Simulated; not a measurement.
# Te4Br4Na4, r2SCAN: a self-consistent calculation at fixed positions

Program: an electronic-structure code (development build), plane waves with its own PAW datasets. The cell is a known structure type with other elements put in, then strained and with its atoms displaced. It was generated, and needn't be a real material.

## Input

Lengths are in Å, energies in eV and positions fractional. Keys for the starting density, mixing and convergence are left out.

```yaml
crystal:
  lattice:
    - [8.415396, -0.018606, 0.046735]
    - [-0.01121, 5.081603, 0.035787]
    - [0.050816, 0.064582, 9.168764]
  atoms:
    - { symbol: Te, position: [0.299053, 0.233978, 0.889678] }
    - { symbol: Te, position: [0.222092, 0.74223, 0.389464] }
    - { symbol: Te, position: [0.797636, 0.268919, 0.612905] }
    - { symbol: Te, position: [0.709955, 0.759745, 0.106468] }
    - { symbol: Br, position: [0.02178, 0.238308, 0.177273] }
    - { symbol: Br, position: [0.483807, 0.728446, 0.692543] }
    - { symbol: Br, position: [0.518554, 0.244563, 0.309312] }
    - { symbol: Br, position: [0.983709, 0.736731, 0.814151] }
    - { symbol: Na, position: [0.137421, 0.286293, 0.58276] }
    - { symbol: Na, position: [0.354433, 0.748078, 0.075544] }
    - { symbol: Na, position: [0.652287, 0.229309, 0.922384] }
    - { symbol: Na, position: [0.860103, 0.772867, 0.432578] }
kpoints:
  mp_grid: { grid: [2, 4, 2], shift: [0.5, 0.0, 0.5] }
magnetization:
  spin_polarized: false
scf:
  occupations: { method: fermi_dirac }
  lower_state_search: "off"
hamiltonian:
  pseudopotentials: { kind: paw }
  xc: r2scan
basis:
  ecutwfc: 500
```

## Result

- Free energy: -45108.6565 eV per cell, -3759.0547 eV per atom (its zero depends on the PAW datasets)
- Energy extrapolated to zero smearing: -45108.4086 eV per cell
- Valence electrons: 128
- k-points at the start of the run: 8
- Spin: not polarised

Electrons near each atom are the smooth valence density's integral over a sphere (radii in Å: Te 1.40, Br 1.40, Na 1.40). The spheres may overlap, only waves up to 11 Å⁻¹ are summed, and the values aren't ionic charges.

| Atom | Electrons |
|---|---|
| Te 1 | 13.94 |
| Te 2 | 13.94 |
| Te 3 | 13.98 |
| Te 4 | 13.94 |
| Br 5 | 5.89 |
| Br 6 | 5.89 |
| Br 7 | 5.88 |
| Br 8 | 5.90 |
| Na 9 | 8.26 |
| Na 10 | 8.24 |
| Na 11 | 8.25 |
| Na 12 | 8.22 |

Long-wave Fourier components of the smooth valence density, as its integral over the cell times exp(-iG·r), in electrons:

| h k l | d, Å | Re | Im |
|---|---|---|---|
| 0 0 1 | 9.168 | 1.08 | 1.45 |
| 1 0 0 | 8.415 | -0.37 | -0.02 |
| 1 0 1 | 6.234 | -21.0 | 1.70 |
| 1 0 -1 | 6.165 | -18.7 | -0.80 |
| 0 1 0 | 5.081 | -0.39 | 0.23 |
| 0 0 2 | 4.584 | 13.3 | -0.98 |
| 0 1 1 | 4.471 | 31.9 | -2.86 |
| 0 1 -1 | 4.418 | -22.7 | 1.98 |
| 1 -1 0 | 4.359 | -2.53 | 2.81 |
| 1 1 0 | 4.341 | -0.72 | 0.69 |
| 2 0 0 | 4.207 | -30.4 | 3.45 |
| 1 0 2 | 4.044 | 24.7 | -1.78 |
| 1 0 -2 | 4.007 | -22.8 | 3.97 |
| 1 1 1 | 3.951 | -13.4 | -1.88 |

This state isn't known to be the ground state.
